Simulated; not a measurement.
# Cu4Rh8S16, PBE: a self-consistent calculation at fixed positions

Program: an electronic-structure code (development build), plane waves with its own PAW datasets. The cell is strained, with displaced atoms. It was generated, and needn't be a real material.

## Input

Lengths are in Å, energies in eV and positions fractional. Keys for the starting density, mixing and convergence are left out.

```yaml
crystal:
  lattice:
    - [-4.929347, -0.023978, 4.90783]
    - [4.957838, 0.008406, 4.936321]
    - [0.032384, 9.881442, -0.015571]
  atoms:
    - { symbol: Cu, position: [0.985824, 0.992668, 0.977683] }
    - { symbol: Cu, position: [0.505343, 0.501278, 0.50651] }
    - { symbol: Cu, position: [0.982021, 0.495354, 0.252361] }
    - { symbol: Cu, position: [0.507033, 0.018081, 0.753451] }
    - { symbol: Rh, position: [0.989009, 0.225135, 0.640468] }
    - { symbol: Rh, position: [0.490658, 0.756206, 0.117284] }
    - { symbol: Rh, position: [0.24654, 0.527972, 0.870912] }
    - { symbol: Rh, position: [0.717721, 0.00839, 0.378558] }
    - { symbol: Rh, position: [0.228, 0.992081, 0.397936] }
    - { symbol: Rh, position: [0.750755, 0.500187, 0.877115] }
    - { symbol: Rh, position: [0.014121, 0.763223, 0.63046] }
    - { symbol: Rh, position: [0.505647, 0.245124, 0.123563] }
    - { symbol: S, position: [0.988882, 0.76301, 0.369883] }
    - { symbol: S, position: [0.479997, 0.273537, 0.89648] }
    - { symbol: S, position: [0.290582, 0.013665, 0.15192] }
    - { symbol: S, position: [0.759593, 0.490131, 0.623603] }
    - { symbol: S, position: [0.265017, 0.511134, 0.11364] }
    - { symbol: S, position: [0.769625, 0.961354, 0.626695] }
    - { symbol: S, position: [0.991851, 0.266744, 0.870883] }
    - { symbol: S, position: [0.485788, 0.763277, 0.361513] }
    - { symbol: S, position: [0.249495, 0.002608, 0.60884] }
    - { symbol: S, position: [0.715178, 0.512152, 0.116471] }
    - { symbol: S, position: [0.996412, 0.74542, 0.86443] }
    - { symbol: S, position: [0.474934, 0.242068, 0.368976] }
    - { symbol: S, position: [0.00805, 0.222717, 0.380872] }
    - { symbol: S, position: [0.516932, 0.717028, 0.891814] }
    - { symbol: S, position: [0.218986, 0.474462, 0.633762] }
    - { symbol: S, position: [0.739822, 0.983734, 0.13617] }
kpoints:
  mp_grid: { grid: [3, 3, 2], shift: [0.0, 0.0, 0.0] }
magnetization:
  spin_polarized: false
scf:
  occupations: { method: cold, width: 0.016 }
  lower_state_search: "off"
hamiltonian:
  pseudopotentials: { kind: paw }
  xc: pbe
basis:
  ecutwfc: 420
```

## Result

- Free energy: -92166.0472 eV per cell, -3291.6445 eV per atom (its zero depends on the PAW datasets)
- Energy extrapolated to zero smearing: -92166.0468 eV per cell
- Valence electrons: 308
- k-points at the start of the run: 10
- Spin: not polarised

Electrons near each atom are the smooth valence density's integral over a sphere (radii in Å: Cu 1.40, Rh 1.40, S 1.32). The spheres may overlap, only waves up to 11 Å⁻¹ are summed, and the values aren't ionic charges.

| Atom | Electrons |
|---|---|
| Cu 1 | 18.89 |
| Cu 2 | 18.87 |
| Cu 3 | 18.74 |
| Cu 4 | 18.66 |
| Rh 5 | 16.45 |
| Rh 6 | 16.74 |
| Rh 7 | 16.50 |
| Rh 8 | 16.32 |
| Rh 9 | 16.81 |
| Rh 10 | 16.53 |
| Rh 11 | 16.51 |
| Rh 12 | 16.61 |
| S 13 | 5.40 |
| S 14 | 5.49 |
| S 15 | 5.52 |
| S 16 | 5.41 |
| S 17 | 5.42 |
| S 18 | 5.55 |
| S 19 | 5.53 |
| S 20 | 5.44 |
| S 21 | 5.72 |
| S 22 | 5.54 |
| S 23 | 5.68 |
| S 24 | 5.43 |
| S 25 | 5.46 |
| S 26 | 5.64 |
| S 27 | 5.42 |
| S 28 | 5.42 |

Long-wave Fourier components of the smooth valence density, as its integral over the cell times exp(-iG·r), in electrons:

| h k l | d, Å | Re | Im |
|---|---|---|---|
| 0 0 1 | 9.881 | 0.58 | 5.92 |
| 0 1 0 | 6.996 | 4.16 | 2.05 |
| 1 0 0 | 6.956 | -1.92 | 3.44 |
| 0 1 1 | 5.716 | -13.7 | -3.19 |
| 1 0 -1 | 5.706 | -11.9 | -11.6 |
| 0 1 -1 | 5.704 | -14.0 | 8.54 |
| 1 0 1 | 5.670 | -9.53 | 19.2 |
| 1 -1 0 | 4.944 | -1.29 | -3.23 |
| 0 0 2 | 4.941 | 1.20 | 4.38 |
| 1 1 0 | 4.922 | 5.58 | 1.76 |
| 1 -1 -1 | 4.433 | -1.45 | -1.37 |
| 1 1 -1 | 4.411 | 2.28 | -4.20 |
| 1 -1 1 | 4.410 | -3.41 | 9.42 |
| 1 1 1 | 4.400 | -5.36 | 11.3 |

This state isn't known to be the ground state.
